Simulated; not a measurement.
# Ni4B2O7, PBE: a self-consistent calculation at fixed positions

Program: an electronic-structure code (development build), plane waves with its own PAW datasets. The cell is a crystal's, with a point defect. It was generated, and needn't be a real material.

## Input

Lengths are in Å, energies in eV and positions fractional. Keys for the starting density, mixing and convergence are left out.

```yaml
crystal:
  lattice:
    - [-0.006887, 3.880777, 3.836303]
    - [3.94771, -0.020835, 3.850251]
    - [3.862276, 3.80929, 0.064599]
  atoms:
    - { symbol: Ni, position: [0.621732, 0.618667, 0.600895] }
    - { symbol: Ni, position: [0.12924, 0.639772, 0.597797] }
    - { symbol: Ni, position: [0.620562, 0.630229, 0.117075] }
    - { symbol: Ni, position: [0.643263, 0.119682, 0.627841] }
    - { symbol: B, position: [0.024517, 0.010161, 0.993727] }
    - { symbol: B, position: [0.272551, 0.251521, 0.218391] }
    - { symbol: O, position: [0.363819, 0.364916, 0.374929] }
    - { symbol: O, position: [0.329309, 0.896383, 0.918594] }
    - { symbol: O, position: [0.374572, 0.378132, 0.90903] }
    - { symbol: O, position: [0.889608, 0.373227, 0.872116] }
    - { symbol: O, position: [0.928851, 0.377844, 0.3774] }
    - { symbol: O, position: [0.862049, 0.889386, 0.883715] }
    - { symbol: O, position: [0.364233, 0.909079, 0.37121] }
kpoints:
  mp_grid: { grid: [4, 4, 4], shift: [0.0, 0.0, 0.5] }
magnetization:
  spin_polarized: false
scf:
  occupations: { method: fermi_dirac }
  lower_state_search: "off"
hamiltonian:
  pseudopotentials: { kind: paw }
  xc: pbe
basis:
  ecutwfc: 420
```

## Result

- Free energy: -27635.7548 eV per cell, -2125.8273 eV per atom (its zero depends on the PAW datasets)
- Energy extrapolated to zero smearing: -27635.5253 eV per cell
- Valence electrons: 120
- k-points at the start of the run: 32
- Spin: not polarised

Electrons near each atom are the smooth valence density's integral over a sphere (radii in Å: Ni 1.38, B 1.15, O 0.95). The spheres may overlap, only waves up to 11 Å⁻¹ are summed, and the values aren't ionic charges.

| Atom | Electrons |
|---|---|
| Ni 1 | 18.28 |
| Ni 2 | 18.08 |
| Ni 3 | 18.32 |
| Ni 4 | 18.05 |
| B 5 | 3.56 |
| B 6 | 4.56 |
| O 7 | 5.71 |
| O 8 | 5.85 |
| O 9 | 5.92 |
| O 10 | 5.69 |
| O 11 | 5.73 |
| O 12 | 5.68 |
| O 13 | 5.78 |

Long-wave Fourier components of the smooth valence density, as its integral over the cell times exp(-iG·r), in electrons:

| h k l | d, Å | Re | Im |
|---|---|---|---|
| 0 1 0 | 4.499 | -20.9 | 15.6 |
| 1 0 0 | 4.478 | -20.8 | 13.5 |
| 1 1 1 | 4.469 | -23.4 | -12.1 |
| 0 0 1 | 4.370 | -16.8 | 18.6 |
| 0 1 1 | 3.907 | 4.10 | 4.66 |
| 1 0 1 | 3.854 | -6.06 | 5.05 |
| 1 1 0 | 3.810 | 1.10 | -4.73 |
| 1 -1 0 | 2.777 | -1.35 | 1.02 |
| 1 2 1 | 2.756 | -1.87 | -5.23 |
| 2 1 1 | 2.728 | -1.22 | -6.27 |
| 1 1 2 | 2.712 | 6.24 | -6.27 |
| 1 0 -1 | 2.700 | 6.67 | -1.97 |
| 0 1 -1 | 2.692 | 5.48 | -3.90 |
| 0 2 1 | 2.374 | 14.2 | 23.5 |

This state isn't known to be the ground state.
